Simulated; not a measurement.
# Y2Cd2, PBE: a self-consistent calculation at fixed positions

Program: an electronic-structure code (development build), plane waves with its own PAW datasets. The cell is strained, with displaced atoms. It was generated, and needn't be a real material.

## Input

Lengths are in Å, energies in eV and positions fractional. Keys for the starting density, mixing and convergence are left out.

```yaml
crystal:
  lattice:
    - [3.712051, 0.09401, -3.989284]
    - [-0.040002, 3.891218, -0.134012]
    - [3.596654, -0.174014, 3.873887]
  atoms:
    - { symbol: "Y", position: [0.99555, 0.485031, 0.482491] }
    - { symbol: "Y", position: [0.502099, 0.499507, 0.006401] }
    - { symbol: Cd, position: [3.0e-05, 0.011356, 0.997554] }
    - { symbol: Cd, position: [0.506048, 0.996071, 0.498923] }
kpoints:
  mp_grid: { grid: [4, 5, 4], shift: [0.0, 0.0, 0.5] }
magnetization:
  spin_polarized: false
scf:
  occupations: { method: fermi_dirac }
  lower_state_search: "off"
hamiltonian:
  pseudopotentials: { kind: paw }
  xc: pbe
basis:
  ecutwfc: 420
```

## Result

- Free energy: -24207.5561 eV per cell, -6051.8890 eV per atom (its zero depends on the PAW datasets)
- Energy extrapolated to zero smearing: -24207.4872 eV per cell
- Valence electrons: 62
- k-points at the start of the run: 40
- Spin: not polarised

Electrons near each atom are the smooth valence density's integral over a sphere (radii in Å: Y 1.40, Cd 1.40). The spheres may overlap, only waves up to 11 Å⁻¹ are summed, and the values aren't ionic charges.

| Atom | Electrons |
|---|---|
| Y 1 | 8.77 |
| Y 2 | 8.76 |
| Cd 3 | 18.78 |
| Cd 4 | 18.77 |

Long-wave Fourier components of the smooth valence density, as the integral over the cell of the density times exp(-iG·r), in electrons:

| h k l | d, Å | Re | Im |
|---|---|---|---|
| 1 0 0 | 5.433 | 0.01 | 1.01 |
| 0 0 1 | 5.264 | 0.04 | -1.10 |
| 1 0 -1 | 3.923 | 17.8 | -0.57 |
| 0 1 0 | 3.884 | 17.8 | -1.39 |
| 1 0 1 | 3.652 | 17.7 | -0.78 |
| 0 1 -1 | 3.223 | -0.05 | -1.81 |
| 1 1 0 | 3.206 | 0.01 | -1.56 |
| 1 -1 0 | 3.114 | 0.00 | 2.12 |
| 0 1 1 | 3.036 | -0.12 | 0.05 |
| 1 1 -1 | 2.860 | 35.7 | -1.19 |
| 2 0 0 | 2.716 | 34.1 | -0.82 |
| 1 -1 1 | 2.691 | 33.8 | 0.32 |
| 1 -1 -1 | 2.670 | 33.4 | -0.84 |
| 0 0 2 | 2.632 | 33.0 | 1.14 |

This state isn't known to be the ground state.
